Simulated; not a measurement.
# HRh, PBE: a self-consistent calculation at fixed positions

Program: an electronic-structure code (development build), plane waves with its own PAW datasets. The cell is a known structure type with other elements put in, then strained and with its atoms displaced. It was generated, and needn't be a real material.

## Input

Lengths are in Å, energies in eV and positions fractional. Keys for the starting density, mixing and convergence are left out.

```yaml
crystal:
  lattice:
    - [-0.07573, 2.182962, 2.192441]
    - [2.196472, 0.001982, 2.114728]
    - [2.232075, 2.140853, -0.033621]
  atoms:
    - { symbol: H, position: [0.989745, 0.971566, 0.006687] }
    - { symbol: Rh, position: [0.277304, 0.240657, 0.259266] }
kpoints:
  mp_grid: { grid: [7, 7, 7], shift: [0.5, 0.0, 0.5] }
magnetization:
  spin_polarized: false
scf:
  occupations: { method: fermi_dirac }
  lower_state_search: "off"
hamiltonian:
  pseudopotentials: { kind: paw }
  xc: pbe
basis:
  ecutwfc: 420
```

## Result

- Free energy: -6418.3422 eV per cell, -3209.1711 eV per atom (its zero depends on the PAW datasets)
- Energy extrapolated to zero smearing: -6418.2970 eV per cell
- Valence electrons: 18
- k-points at the start of the run: 172
- Spin: not polarised

Electrons near each atom are the smooth valence density's integral over a sphere (radii in Å: H 0.66, Rh 1.40). The spheres may overlap, only waves up to 11 Å⁻¹ are summed, and the values aren't ionic charges.

| Atom | Electrons |
|---|---|
| H 1 | 0.68 |
| Rh 2 | 16.02 |

Long-wave Fourier components of the smooth valence density, as its integral over the cell times exp(-iG·r), in electrons:

| h k l | d, Å | Re | Im |
|---|---|---|---|
| 1 0 0 | 2.607 | -1.04 | -9.15 |
| 0 0 1 | 2.541 | 0.01 | -9.08 |
| 1 1 1 | 2.492 | 2.04 | 8.87 |
| 0 1 0 | 2.488 | 1.03 | -8.76 |
| 0 1 1 | 2.250 | -7.43 | 0.07 |
| 1 1 0 | 2.168 | -7.04 | 0.97 |
| 1 0 1 | 2.160 | -6.83 | 1.71 |
| 1 0 -1 | 1.602 | 4.68 | -0.47 |
| 1 -1 0 | 1.572 | 4.41 | -1.01 |
| 2 1 1 | 1.546 | 4.10 | -1.31 |
| 1 1 2 | 1.545 | 4.24 | -0.89 |
| 1 2 1 | 1.524 | 4.17 | -0.35 |
| 0 1 -1 | 1.516 | 4.12 | 0.52 |
| 1 -1 -1 | 1.376 | 0.68 | 2.96 |

This state isn't known to be the ground state.
